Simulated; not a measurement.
# B3Ag2, a composed functional: a self-consistent calculation at fixed positions

Program: an electronic-structure code (development build), plane waves with its own PAW datasets. The cell is a crystal's, with a point defect. It was generated, and needn't be a real material.

## Input

Lengths are in Å, energies in eV and positions fractional. Keys for the starting density, mixing and convergence are left out.

```yaml
crystal:
  lattice:
    - [4.355912, 2.566182, 0.104774]
    - [-1.499268, 2.648104, -0.011749]
    - [0.062922, 0.021676, 3.150957]
  atoms:
    - { symbol: B, position: [0.158498, 0.501693, 0.493603] }
    - { symbol: B, position: [0.336768, 0.9953, 0.495789] }
    - { symbol: B, position: [0.825608, 0.504032, 0.493989] }
    - { symbol: Ag, position: [0.002245, 0.989718, 0.977494] }
    - { symbol: Ag, position: [0.498254, 0.491275, 0.991408] }
kpoints:
  mp_grid: { grid: [4, 6, 6], shift: [0.5, 0.5, 0.0] }
magnetization:
  spin_polarized: false
scf:
  occupations: { method: fermi_dirac }
  lower_state_search: "off"
hamiltonian:
  pseudopotentials: { kind: paw }
  xc: { exchange: r2scan, correlation: pbe }
basis:
  ecutwfc: 500
```

## Result

- Free energy: -15670.7839 eV per cell, -3134.1568 eV per atom (its zero depends on the PAW datasets)
- Energy extrapolated to zero smearing: -15670.7561 eV per cell
- Valence electrons: 47
- k-points at the start of the run: 72
- Spin: not polarised

Electrons near each atom are the smooth valence density's integral over a sphere (radii in Å: B 1.15, Ag 1.40). The spheres may overlap, only waves up to 11 Å⁻¹ are summed, and the values aren't ionic charges.

| Atom | Electrons |
|---|---|
| B 1 | 3.56 |
| B 2 | 3.16 |
| B 3 | 2.96 |
| Ag 4 | 18.66 |
| Ag 5 | 18.57 |

Long-wave Fourier components of the smooth valence density, as its integral over the cell times exp(-iG·r), in electrons:

| h k l | d, Å | Re | Im |
|---|---|---|---|
| 1 0 0 | 5.052 | 1.11 | -2.24 |
| 0 0 1 | 3.149 | 21.4 | 2.39 |
| 0 1 0 | 3.042 | -1.47 | 0.22 |
| 1 0 1 | 2.724 | -0.72 | 1.79 |
| 1 1 0 | 2.627 | 20.9 | 0.37 |
| 1 0 -1 | 2.624 | -0.66 | -0.21 |
| 1 -1 0 | 2.586 | 20.7 | -2.30 |
| 2 0 0 | 2.526 | 20.4 | 0.57 |
| 0 1 -1 | 2.197 | 0.81 | -0.82 |
| 0 1 1 | 2.179 | 0.68 | 0.92 |
| 1 1 1 | 2.031 | 17.7 | 3.09 |
| 1 -1 1 | 2.027 | 17.8 | 1.07 |
| 2 0 1 | 2.011 | 17.5 | 1.34 |
| 1 1 -1 | 2.003 | 17.5 | -0.33 |

This state isn't known to be the ground state.
